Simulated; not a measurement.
# Y2Ge2Ti2, PBEsol with spin-orbit coupling: a self-consistent calculation at fixed positions

Program: an electronic-structure code (development build), plane waves with its own PAW datasets. The cell is strained, with displaced atoms. It was generated, and needn't be a real material.

## Input

Lengths are in Å, energies in eV and positions fractional. Keys for the starting density, mixing and convergence are left out.

```yaml
crystal:
  lattice:
    - [3.926084, 0.021551, 0.010683]
    - [0.021551, 4.000832, -0.0386]
    - [0.020131, -0.072738, 7.575713]
  atoms:
    - { symbol: "Y", position: [0.253899, 0.26207, 0.651] }
    - { symbol: "Y", position: [0.758278, 0.756654, 0.339908] }
    - { symbol: Ge, position: [0.250192, 0.247157, 0.264085] }
    - { symbol: Ge, position: [0.735859, 0.749002, 0.737252] }
    - { symbol: Ti, position: [0.748836, 0.25023, 0.005795], spin: 1, spin_axis: [0.00266, -0.0096, 0.99995] }
    - { symbol: Ti, position: [0.259283, 0.746245, 0.994942], spin: 1, spin_axis: [0.00266, -0.0096, 0.99995] }
kpoints:
  mp_grid: { grid: [5, 5, 3], shift: [0.5, 0.5, 0.5] }
magnetization:
  noncollinear: true
  spin_orbit: true
scf:
  occupations: { method: fermi_dirac, width: 0.0437 }
hamiltonian:
  pseudopotentials: { kind: paw_fr }
  xc: pbesol
basis:
  ecutwfc: 420
```

## Result

- Free energy: -21051.0237 eV per cell, -3508.5040 eV per atom (its zero depends on the PAW datasets)
- Energy extrapolated to zero smearing: -21051.0060 eV per cell
- Valence electrons: 74
- k-points at the start of the run: 75
- Spin: spinor wavefunctions
- Total spin moment of the cell: about (0.0, 0.0, 0.3) μB

Electrons near each atom are the smooth valence density's integral over a sphere (radii in Å: Y 1.40, Ge 1.40, Ti 1.40). The spheres may overlap, only waves up to 11 Å⁻¹ are summed, and the values aren't ionic charges. The spin moments are the program's own, under a smooth weight round each atom that overlaps its neighbours', so an atom can show some of a neighbour's spin and they needn't add up to the total.

| Atom | Electrons | Spin moment (x, y, z), μB |
|---|---|---|
| Y 1 | 8.97 | 0.00, 0.00, -0.02 |
| Y 2 | 8.98 | 0.00, 0.00, -0.02 |
| Ge 3 | 13.24 | 0.00, 0.00, 0.00 |
| Ge 4 | 13.22 | 0.00, 0.00, 0.00 |
| Ti 5 | 10.90 | 0.00, 0.00, 0.15 |
| Ti 6 | 10.91 | 0.00, 0.00, 0.15 |

Long-wave Fourier components of the smooth valence density, as its integral over the cell times exp(-iG·r), in electrons:

| h k l | d, Å | Re | Im |
|---|---|---|---|
| 0 0 1 | 7.575 | 9.02 | -0.35 |
| 0 1 0 | 4.000 | -0.34 | 0.02 |
| 1 0 0 | 3.926 | -1.40 | -0.03 |
| 0 0 2 | 3.787 | -9.54 | -0.18 |
| 0 1 -1 | 3.566 | 11.3 | 1.26 |
| 0 1 1 | 3.509 | -11.4 | -0.50 |
| 1 0 1 | 3.493 | -10.7 | -0.94 |
| 1 0 -1 | 3.478 | 9.60 | 1.74 |
| 1 1 0 | 2.817 | -14.6 | -0.32 |
| 1 -1 0 | 2.787 | 14.6 | 1.29 |
| 0 1 -2 | 2.777 | 6.27 | -1.09 |
| 1 0 2 | 2.733 | -4.22 | -0.05 |
| 0 1 2 | 2.724 | -6.57 | 0.03 |
| 1 0 -2 | 2.718 | 4.79 | -0.90 |

This state isn't known to be the ground state.
